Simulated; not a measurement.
# Cu4Ag2S8Nb2, a composed functional: a self-consistent calculation at fixed positions

Program: an electronic-structure code (development build), plane waves with its own PAW datasets. The cell is a known structure type with other elements put in, at an estimated volume. It was generated, and needn't be a real material.

## Input

Lengths are in Å, energies in eV and positions fractional. Keys for the starting density, mixing and convergence are left out.

```yaml
crystal:
  lattice:
    - [-5.31907501, 0.0, 0.0]
    - [2.659537, 0.0, 10.49876241]
    - [2.659537, 6.05800915, 0.0]
  atoms:
    - { symbol: Cu, position: [0.55477, 0.10954, 0.75] }
    - { symbol: Cu, position: [0.19523, 0.39046, 0.75] }
    - { symbol: Cu, position: [0.44523, 0.89046, 0.25] }
    - { symbol: Cu, position: [0.80477, 0.60954, 0.25] }
    - { symbol: Ag, position: [0.875, 0.75, 0.75] }
    - { symbol: Ag, position: [0.125, 0.25, 0.25] }
    - { symbol: S, position: [0.25634, 0.13708, 0.05] }
    - { symbol: S, position: [0.88074, 0.13708, 0.45] }
    - { symbol: S, position: [0.56926, 0.36292, 0.45] }
    - { symbol: S, position: [0.79366, 0.36292, 0.05] }
    - { symbol: S, position: [0.74366, 0.86292, 0.95] }
    - { symbol: S, position: [0.11926, 0.86292, 0.55] }
    - { symbol: S, position: [0.43074, 0.63708, 0.55] }
    - { symbol: S, position: [0.20634, 0.63708, 0.95] }
    - { symbol: Nb, position: [0.375, 0.75, 0.75] }
    - { symbol: Nb, position: [0.625, 0.25, 0.25] }
kpoints:
  mp_grid: { grid: [4, 2, 3], shift: [0.5, 0.0, 0.0] }
magnetization:
  spin_polarized: false
scf:
  occupations: { method: fermi_dirac, width: 0.0203 }
  lower_state_search: "off"
hamiltonian:
  pseudopotentials: { kind: paw }
  xc:
    exchange: { pbe: { weight: 1.0, kappa: 0.559, mu: 0.278 } }
    correlation: { pbe: { weight: 1.0, beta: 0.0701 } }
basis:
  ecutwfc: 420
```

## Result

- Free energy: -58234.2324 eV per cell, -3639.6395 eV per atom (its zero depends on the PAW datasets)
- Energy extrapolated to zero smearing: -58234.2299 eV per cell
- Valence electrons: 188
- k-points at the start of the run: 12
- Spin: not polarised

Electrons near each atom are the smooth valence density's integral over a sphere (radii in Å: Cu 1.40, Ag 1.40, S 1.32, Nb 1.40). The spheres may overlap, only waves up to 11 Å⁻¹ are summed, and the values aren't ionic charges.

| Atom | Electrons |
|---|---|
| Cu 1 | 17.81 |
| Cu 2 | 17.81 |
| Cu 3 | 17.81 |
| Cu 4 | 17.81 |
| Ag 5 | 18.72 |
| Ag 6 | 18.72 |
| S 7 | 5.77 |
| S 8 | 5.77 |
| S 9 | 5.77 |
| S 10 | 5.77 |
| S 11 | 5.77 |
| S 12 | 5.77 |
| S 13 | 5.77 |
| S 14 | 5.77 |
| Nb 15 | 13.14 |
| Nb 16 | 13.14 |

Long-wave Fourier components of the smooth valence density, as its integral over the cell times exp(-iG·r), in electrons:

| h k l | d, Å | Re | Im |
|---|---|---|---|
| 0 2 0 | 5.249 | -45.5 | 0.00 |
| 0 1 -1 | 5.247 | 18.3 | 0.00 |
| 0 1 1 | 5.247 | -18.3 | 0.00 |
| 1 -1 -1 | 4.744 | 11.2 | 0.00 |
| 1 0 0 | 4.744 | -11.2 | 0.00 |
| 1 0 -1 | 4.744 | -11.2 | 0.00 |
| 1 -1 0 | 4.744 | -11.2 | 0.00 |
| 1 1 0 | 3.998 | -39.8 | 0.00 |
| 1 1 -1 | 3.998 | 39.8 | 0.00 |
| 1 -2 0 | 3.998 | -39.8 | 0.00 |
| 1 -2 -1 | 3.998 | -39.8 | 0.00 |
| 1 2 -1 | 3.180 | 16.0 | 0.00 |
| 1 2 0 | 3.180 | 16.0 | 0.00 |
| 1 -3 0 | 3.180 | 16.0 | 0.00 |

This state isn't known to be the ground state.
